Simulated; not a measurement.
# Tm4In7Ge, r2SCAN: a self-consistent calculation at fixed positions

Program: an electronic-structure code (development build), plane waves with its own PAW datasets. The cell is a crystal's, with a point defect. It was generated, and needn't be a real material.

## Input

Lengths are in Å, energies in eV and positions fractional. Keys for the starting density, mixing and convergence are left out.

```yaml
crystal:
  lattice:
    - [4.23291, -0.035619, 0.009963]
    - [2.186493, -8.691732, -0.155989]
    - [-0.019245, -0.15813, -8.331706]
  atoms:
    - { symbol: Tm, position: [0.100548, 0.803375, 0.381338] }
    - { symbol: Tm, position: [0.092391, 0.789533, 0.868485] }
    - { symbol: Tm, position: [0.882573, 0.201569, 0.14533] }
    - { symbol: Tm, position: [0.920517, 0.198072, 0.623273] }
    - { symbol: In, position: [0.745164, 0.508727, 0.36755] }
    - { symbol: In, position: [0.757458, 0.505183, 0.855709] }
    - { symbol: In, position: [0.232307, 0.506588, 0.110776] }
    - { symbol: Ge, position: [0.303911, 0.493163, 0.609022] }
    - { symbol: In, position: [0.441915, 0.108665, 0.370118] }
    - { symbol: In, position: [0.434958, 0.095517, 0.861792] }
    - { symbol: In, position: [0.560668, 0.896949, 0.108516] }
    - { symbol: In, position: [0.532639, 0.896247, 0.628503] }
kpoints:
  mp_grid: { grid: [5, 2, 2], shift: [0.0, 0.0, 0.0] }
magnetization:
  spin_polarized: false
scf:
  occupations: { method: fermi_dirac, width: 0.011 }
  lower_state_search: standard
hamiltonian:
  pseudopotentials: { kind: paw }
  xc: r2scan
basis:
  ecutwfc: 500
```

## Result

- Free energy: -95275.3425 eV per cell, -7939.6119 eV per atom (its zero depends on the PAW datasets)
- Energy extrapolated to zero smearing: -95275.3259 eV per cell
- Valence electrons: 197
- k-points at the start of the run: 12
- Spin: not polarised

Electrons near each atom are the smooth valence density's integral over a sphere (radii in Å: Tm 1.40, In 1.40, Ge 1.40). The spheres may overlap, only waves up to 11 Å⁻¹ are summed, and the values aren't ionic charges.

| Atom | Electrons |
|---|---|
| Tm 1 | 20.85 |
| Tm 2 | 20.90 |
| Tm 3 | 20.88 |
| Tm 4 | 20.87 |
| In 5 | 11.47 |
| In 6 | 11.45 |
| In 7 | 11.47 |
| Ge 8 | 12.81 |
| In 9 | 11.68 |
| In 10 | 11.69 |
| In 11 | 11.66 |
| In 12 | 11.72 |

Long-wave Fourier components of the smooth valence density, as its integral over the cell times exp(-iG·r), in electrons:

| h k l | d, Å | Re | Im |
|---|---|---|---|
| 0 1 0 | 8.668 | 15.1 | 1.42 |
| 0 0 1 | 8.327 | -4.69 | 2.06 |
| 0 1 1 | 6.121 | -3.41 | 2.10 |
| 0 1 -1 | 5.896 | 3.70 | 4.06 |
| 0 2 0 | 4.334 | -9.84 | -2.90 |
| 0 0 2 | 4.164 | -4.16 | -1.22 |
| 1 1 0 | 4.128 | 23.4 | 0.64 |
| 1 0 0 | 4.096 | 21.4 | -2.65 |
| 0 2 1 | 3.905 | -1.50 | 2.00 |
| 0 1 2 | 3.809 | -48.4 | 7.16 |
| 0 2 -1 | 3.787 | 1.36 | -3.03 |
| 1 1 1 | 3.704 | -5.09 | 1.02 |
| 0 1 -2 | 3.699 | 43.2 | 4.41 |
| 1 0 -1 | 3.696 | -4.59 | 6.12 |

This state isn't known to be the ground state.
